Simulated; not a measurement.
# N12Fe2C12Au6, a composed functional: a self-consistent calculation at fixed positions

Program: an electronic-structure code (development build), plane waves with its own PAW datasets. The cell is a slab in vacuum. It was generated, and needn't be a real material.

## Input

Lengths are in Å, energies in eV and positions fractional. Keys for the starting density, mixing and convergence are left out.

```yaml
crystal:
  lattice:
    - [6.554625, 0.0, 0.0]
    - [3.116827, 9.221582, 0.0]
    - [0.0, 0.0, 25.57869996]
  atoms:
    - { symbol: "N", position: [0.983677, 0.246582, 0.33230774], spin: 0.0 }
    - { symbol: "N", position: [0.652726, 0.870602, 0.51001426], spin: 0.0 }
    - { symbol: "N", position: [0.111349, 0.999193, 0.45023919], spin: 0.0 }
    - { symbol: "N", position: [0.781485, 0.621631, 0.62798987], spin: 0.0 }
    - { symbol: "N", position: [0.540928, 0.12721, 0.38816356], spin: 0.0 }
    - { symbol: "N", position: [0.208807, 0.754602, 0.56705516], spin: 0.0 }
    - { symbol: "N", position: [0.603346, 0.66154, 0.35538226], spin: 0.0 }
    - { symbol: "N", position: [0.269309, 0.29063, 0.53178727], spin: 0.0 }
    - { symbol: "N", position: [0.727126, 0.413303, 0.47219354], spin: 0.0 }
    - { symbol: "N", position: [0.397576, 0.040432, 0.65019516], spin: 0.0 }
    - { symbol: "N", position: [0.172975, 0.53751, 0.41522023], spin: 0.0 }
    - { symbol: "N", position: [0.848893, 0.155378, 0.5934681], spin: 0.0 }
    - { symbol: Fe, position: [0.853622, 0.831829, 0.40163903], spin: 4.0 }
    - { symbol: Fe, position: [0.523584, 0.459011, 0.57953425], spin: -4.0 }
    - { symbol: C, position: [0.730182, 0.843285, 0.46959186], spin: 0.0 }
    - { symbol: C, position: [0.406481, 0.466496, 0.64853431], spin: 0.0 }
    - { symbol: C, position: [0.025883, 0.931642, 0.43089856], spin: 0.0 }
    - { symbol: C, position: [0.70292, 0.549246, 0.60820426], spin: 0.0 }
    - { symbol: C, position: [0.653874, 0.009502, 0.38944165], spin: 0.0 }
    - { symbol: C, position: [0.323355, 0.639762, 0.56865779], spin: 0.0 }
    - { symbol: C, position: [0.680955, 0.735594, 0.37434281], spin: 0.0 }
    - { symbol: C, position: [0.351007, 0.359295, 0.55343515], spin: 0.0 }
    - { symbol: C, position: [0.977301, 0.821303, 0.33450458], spin: 0.0 }
    - { symbol: C, position: [0.652355, 0.444259, 0.51314123], spin: 0.0 }
    - { symbol: C, position: [0.050118, 0.647814, 0.41409203], spin: 0.0 }
    - { symbol: C, position: [0.731808, 0.274316, 0.59180658], spin: 0.0 }
    - { symbol: Au, position: [0.852309, 0.332011, 0.40290307], spin: 0.0 }
    - { symbol: Au, position: [0.523704, 0.954518, 0.58069323], spin: 0.0 }
    - { symbol: Au, position: [0.187737, 0.143524, 0.490414], spin: 0.0 }
    - { symbol: Au, position: [0.864012, 0.763348, 0.66769226], spin: 0.0 }
    - { symbol: Au, position: [0.362307, 0.330439, 0.40209205], spin: 0.0 }
    - { symbol: Au, position: [0.029399, 0.950708, 0.57959448], spin: 0.0 }
kpoints:
  mp_grid: { grid: [3, 2, 1], shift: [0.0, 0.0, 0.0] }
magnetization:
  spin_polarized: true
scf:
  occupations: { method: fermi_dirac, width: 0.012 }
hamiltonian:
  pseudopotentials: { kind: paw }
  xc:
    exchange: { pbe: { weight: 1.0, kappa: 1.116, mu: 0.1169 } }
    correlation: { pbe: { weight: 1.0, beta: 0.0688 } }
efield:
  axis: 3
  dipole_correction: true
basis:
  ecutwfc: 420
```

## Result

- Free energy: -94208.3069 eV per cell, -2944.0096 eV per atom (its zero depends on the PAW datasets)
- Energy extrapolated to zero smearing: -94208.3025 eV per cell
- Valence electrons: 254
- k-points at the start of the run: 4
- Spin: collinear

Electrons near each atom are the smooth valence density's integral over a sphere (radii in Å: N 1.02, Fe 1.40, C 1.06, Au 1.40). The spheres may overlap, only waves up to 11 Å⁻¹ are summed, and the values aren't ionic charges. The spin moments are the program's own, from other spheres that don't overlap.

| Atom | Electrons | Spin moment, μB |
|---|---|---|
| N 1 | 4.25 | -1.61 |
| N 2 | 5.42 | 0.01 |
| N 3 | 5.59 | -0.01 |
| N 4 | 5.55 | 0.00 |
| N 5 | 5.44 | -0.01 |
| N 6 | 5.54 | 0.00 |
| N 7 | 5.36 | -0.02 |
| N 8 | 5.50 | 0.00 |
| N 9 | 5.42 | 0.01 |
| N 10 | 4.30 | -1.44 |
| N 11 | 5.49 | -0.01 |
| N 12 | 5.39 | -0.01 |
| Fe 13 | 17.77 | -0.04 |
| Fe 14 | 17.76 | -0.02 |
| C 15 | 4.69 | -0.02 |
| C 16 | 3.10 | 0.00 |
| C 17 | 4.88 | 0.00 |
| C 18 | 4.86 | 0.00 |
| C 19 | 4.73 | 0.00 |
| C 20 | 4.79 | 0.00 |
| C 21 | 4.89 | 0.00 |
| C 22 | 4.82 | 0.00 |
| C 23 | 3.07 | -0.17 |
| C 24 | 4.67 | -0.01 |
| C 25 | 4.83 | 0.00 |
| C 26 | 4.59 | 0.00 |
| Au 27 | 17.82 | -0.14 |
| Au 28 | 17.86 | -0.18 |
| Au 29 | 18.03 | -0.06 |
| Au 30 | 17.77 | -0.02 |
| Au 31 | 17.90 | -0.05 |
| Au 32 | 18.02 | -0.06 |

Long-wave Fourier components of the smooth valence density, as its integral over the cell times exp(-iG·r), in electrons:

| h k l | d, Å | Re | Im |
|---|---|---|---|
| 0 0 1 | 25.579 | -206 | 5.32 |
| 0 0 2 | 12.789 | 92.7 | -4.29 |
| 0 1 0 | 9.222 | 17.1 | -1.32 |
| 0 1 1 | 8.675 | -39.0 | 17.2 |
| 0 1 -1 | 8.675 | 6.79 | 1.14 |
| 0 0 3 | 8.526 | 17.7 | -0.48 |
| 0 1 2 | 7.480 | 41.9 | -36.8 |
| 0 1 -2 | 7.480 | -14.4 | -10.7 |
| 0 0 4 | 6.395 | -75.4 | -0.19 |
| 0 1 3 | 6.260 | -26.6 | 41.4 |
| 0 1 -3 | 6.260 | 3.84 | 14.7 |
| 1 0 0 | 6.210 | 6.19 | 23.1 |
| 1 1 0 | 6.142 | -8.25 | 15.3 |
| 1 0 1 | 6.034 | -2.75 | -22.8 |

This state isn't known to be the ground state.
